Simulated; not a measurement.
# Tl6I2O2, PBE: a self-consistent calculation at fixed positions

Program: an electronic-structure code (development build), plane waves with its own PAW datasets. The cell is a known structure type with other elements put in, at an estimated volume, with no exact symmetry. It was generated, and needn't be a real material.

## Input

Lengths are in Å, energies in eV and positions fractional. Keys for the starting density, mixing and convergence are left out.

```yaml
crystal:
  lattice:
    - [3.62811589, 6.12284803, 0.00051523]
    - [-3.48955836, 6.04285188, 0.0003458]
    - [0.0001516, 0.0004429, 6.37637426]
  atoms:
    - { symbol: Tl, position: [0.137716, 0.192964, 0.232619], spin: 0.1 }
    - { symbol: Tl, position: [0.806569, 0.394934, 0.755049], spin: 0.1 }
    - { symbol: Tl, position: [0.712678, 0.142544, 0.267941], spin: 0.1 }
    - { symbol: Tl, position: [0.881447, 0.856946, 0.739313], spin: 0.1 }
    - { symbol: Tl, position: [0.182237, 0.669466, 0.257367], spin: 0.1 }
    - { symbol: Tl, position: [0.325753, 0.874054, 0.704879], spin: 0.1 }
    - { symbol: I, position: [0.661701, 0.71051, 0.237151], spin: 0.1 }
    - { symbol: I, position: [0.335208, 0.36452, 0.782936], spin: 0.1 }
    - { symbol: O, position: [0.970589, 0.994362, 0.991477], spin: 0.1 }
    - { symbol: O, position: [0.976978, 0.97943, 0.50887], spin: 0.1 }
kpoints:
  mp_grid: { grid: [3, 3, 3], shift: [0.0, 0.0, 0.0] }
magnetization:
  spin_polarized: true
scf:
  occupations: { method: fermi_dirac, width: 0.0952 }
hamiltonian:
  pseudopotentials: { kind: paw }
  xc: pbe
basis:
  ecutwfc: 420
total_charge: -1.0
```

## Result

- Free energy: -84815.4855 eV per cell, -8481.5485 eV per atom (its zero depends on the PAW datasets)
- Energy extrapolated to zero smearing: -84815.4269 eV per cell
- Valence electrons: 125
- k-points at the start of the run: 14
- Spin: collinear, with every site's spin moment under 0.01 μB

Electrons near each atom are the smooth valence density's integral over a sphere (radii in Å: Tl 1.40, I 1.40, O 0.95). The spheres may overlap, only waves up to 11 Å⁻¹ are summed, and the values aren't ionic charges.

| Atom | Electrons |
|---|---|
| Tl 1 | 11.22 |
| Tl 2 | 11.20 |
| Tl 3 | 11.33 |
| Tl 4 | 11.62 |
| Tl 5 | 11.24 |
| Tl 6 | 11.23 |
| I 7 | 15.11 |
| I 8 | 15.11 |
| O 9 | 5.57 |
| O 10 | 5.68 |

Long-wave Fourier components of the smooth valence density, as its integral over the cell times exp(-iG·r), in electrons:

| h k l | d, Å | Re | Im |
|---|---|---|---|
| 0 0 1 | 6.376 | 0.28 | 0.06 |
| 1 0 0 | 6.204 | 11.7 | 2.09 |
| 0 1 0 | 6.083 | 9.08 | 4.58 |
| 1 1 0 | 6.082 | 9.79 | 4.22 |
| 1 0 1 | 4.447 | 7.84 | -1.17 |
| 1 0 -1 | 4.446 | -8.51 | 0.33 |
| 0 1 1 | 4.401 | 1.69 | -8.93 |
| 1 1 1 | 4.401 | -10.2 | 4.67 |
| 0 1 -1 | 4.401 | -10.7 | -0.12 |
| 1 1 -1 | 4.401 | 3.15 | -2.56 |
| 1 -1 0 | 3.558 | 18.0 | 5.31 |
| 2 1 0 | 3.558 | 18.3 | 5.27 |
| 1 2 0 | 3.489 | 15.9 | 0.55 |
| 0 0 2 | 3.188 | -53.4 | -1.13 |

This state isn't known to be the ground state.
